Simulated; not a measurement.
# TbPd2Si2, r2SCAN: a self-consistent calculation at fixed positions

Program: an electronic-structure code (development build), plane waves with its own PAW datasets. The cell matches entry 1539556 of the Crystallography Open Database, at 0.987 times its volume per atom.

## Input

Lengths are in Å, energies in eV and positions fractional. Keys for the starting density, mixing and convergence are left out.

```yaml
crystal:
  lattice:
    - [-2.02262046, 2.02262046, 4.9283639]
    - [2.02262046, -2.02262046, 4.9283639]
    - [2.02262046, 2.02262046, -4.9283639]
  atoms:
    - { symbol: Tb, position: [0.0, 0.0, 0.0] }
    - { symbol: Pd, position: [0.75, 0.25, 0.5] }
    - { symbol: Pd, position: [0.25, 0.75, 0.5] }
    - { symbol: Si, position: [0.383, 0.383, 0.0] }
    - { symbol: Si, position: [0.617, 0.617, 0.0] }
kpoints:
  mp_grid: { grid: [5, 5, 6], shift: [0.5, 0.5, 0.5] }
magnetization:
  spin_polarized: true
scf:
  occupations: { method: fermi_dirac }
hamiltonian:
  pseudopotentials: { kind: paw }
  xc: r2scan
basis:
  ecutwfc: 500
```

## Result

- Free energy: -25211.2699 eV per cell, -5042.2540 eV per atom (its zero depends on the PAW datasets)
- Energy extrapolated to zero smearing: -25211.2246 eV per cell
- Valence electrons: 63
- k-points at the start of the run: 75 (the crystal's symmetry wasn't imposed)
- Spin: collinear
- Total spin moment of the cell: about 6.1 μB

Electrons near each atom are the smooth valence density's integral over a sphere (radii in Å: Tb 1.40, Pd 1.40, Si 1.40). The spheres may overlap, only waves up to 11 Å⁻¹ are summed, and the values aren't ionic charges. The spin moments are the program's own, from other spheres that don't overlap.

| Atom | Electrons | Spin moment, μB |
|---|---|---|
| Tb 1 | 16.73 | 6.03 |
| Pd 2 | 17.73 | 0.01 |
| Pd 3 | 17.73 | 0.01 |
| Si 4 | 3.91 | -0.01 |
| Si 5 | 3.91 | -0.01 |

Long-wave Fourier components of the smooth valence density, as its integral over the cell times exp(-iG·r), in electrons:

| h k l | d, Å | Re | Im |
|---|---|---|---|
| 1 1 -1 | 4.928 | -14.5 | 0.00 |
| 0 1 0 | 3.742 | 10.7 | 0.00 |
| 0 1 -1 | 3.742 | 10.7 | 0.00 |
| 1 0 0 | 3.742 | 10.7 | 0.00 |
| 1 0 -1 | 3.742 | 10.7 | 0.00 |
| 0 0 1 | 2.860 | -9.58 | 0.00 |
| 1 -1 0 | 2.860 | -9.58 | 0.00 |
| 1 2 -2 | 2.550 | 10.6 | 0.00 |
| 1 2 -1 | 2.550 | 10.6 | 0.00 |
| 2 1 -2 | 2.550 | 10.6 | 0.00 |
| 2 1 -1 | 2.550 | 10.6 | 0.00 |
| 0 2 -1 | 2.474 | 29.2 | 0.00 |
| 1 1 0 | 2.474 | 29.2 | 0.00 |
| 1 1 -2 | 2.474 | 29.2 | 0.00 |

This state isn't known to be the ground state. An open f shell has many self-consistent states, and a run often ends in a higher one.
